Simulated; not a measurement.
# Ba2O2, PBE: a self-consistent calculation at fixed positions

Program: an electronic-structure code (development build), plane waves with its own PAW datasets. The cell is strained, with displaced atoms. It was generated, and needn't be a real material.

## Input

Lengths are in Å, energies in eV and positions fractional. Keys for the starting density, mixing and convergence are left out.

```yaml
crystal:
  lattice:
    - [-2.775109, -0.132526, 2.696327]
    - [2.893251, -0.035783, 2.814469]
    - [0.096744, 5.325475, -0.168309]
  atoms:
    - { symbol: Ba, position: [0.081524, 0.997073, 0.03124] }
    - { symbol: Ba, position: [0.432145, 0.47331, 0.516057] }
    - { symbol: O, position: [0.954224, 0.947722, 0.483347] }
    - { symbol: O, position: [0.419655, 0.474634, 0.931051] }
kpoints:
  mp_grid: { grid: [5, 5, 4], shift: [0.5, 0.5, 0.0] }
magnetization:
  spin_polarized: false
scf:
  occupations: { method: gaussian, width: 0.0199 }
  lower_state_search: "off"
hamiltonian:
  pseudopotentials: { kind: paw }
  xc: pbe
basis:
  ecutwfc: 420
```

## Result

- Free energy: -13038.2175 eV per cell, -3259.5544 eV per atom (its zero depends on the PAW datasets)
- Energy extrapolated to zero smearing: -13038.2175 eV per cell
- Valence electrons: 32
- k-points at the start of the run: 51
- Spin: not polarised

Electrons near each atom are the smooth valence density's integral over a sphere (radii in Å: Ba 1.40, O 0.95). The spheres may overlap, only waves up to 11 Å⁻¹ are summed, and the values aren't ionic charges.

| Atom | Electrons |
|---|---|
| Ba 1 | 7.51 |
| Ba 2 | 7.56 |
| O 3 | 5.59 |
| O 4 | 5.68 |

Long-wave Fourier components of the smooth valence density, as its integral over the cell times exp(-iG·r), in electrons:

| h k l | d, Å | Re | Im |
|---|---|---|---|
| 0 0 1 | 5.315 | -0.66 | 1.15 |
| 0 1 0 | 4.034 | -0.15 | 0.10 |
| 1 0 0 | 3.861 | 0.26 | -5.64 |
| 0 1 -1 | 3.245 | -1.69 | 2.12 |
| 1 0 -1 | 3.233 | -2.38 | -0.50 |
| 0 1 1 | 3.183 | -0.69 | -5.07 |
| 1 0 1 | 3.025 | -0.98 | -6.65 |
| 1 -1 0 | 2.831 | 14.4 | 0.53 |
| 1 1 0 | 2.749 | 12.0 | 5.46 |
| 0 0 2 | 2.658 | 12.0 | 2.58 |
| 1 -1 -1 | 2.538 | 0.07 | -1.33 |
| 1 1 -1 | 2.508 | 0.84 | -3.15 |
| 1 -1 1 | 2.461 | -1.61 | 0.63 |
| 1 1 1 | 2.381 | -1.29 | -1.37 |

This state isn't known to be the ground state.
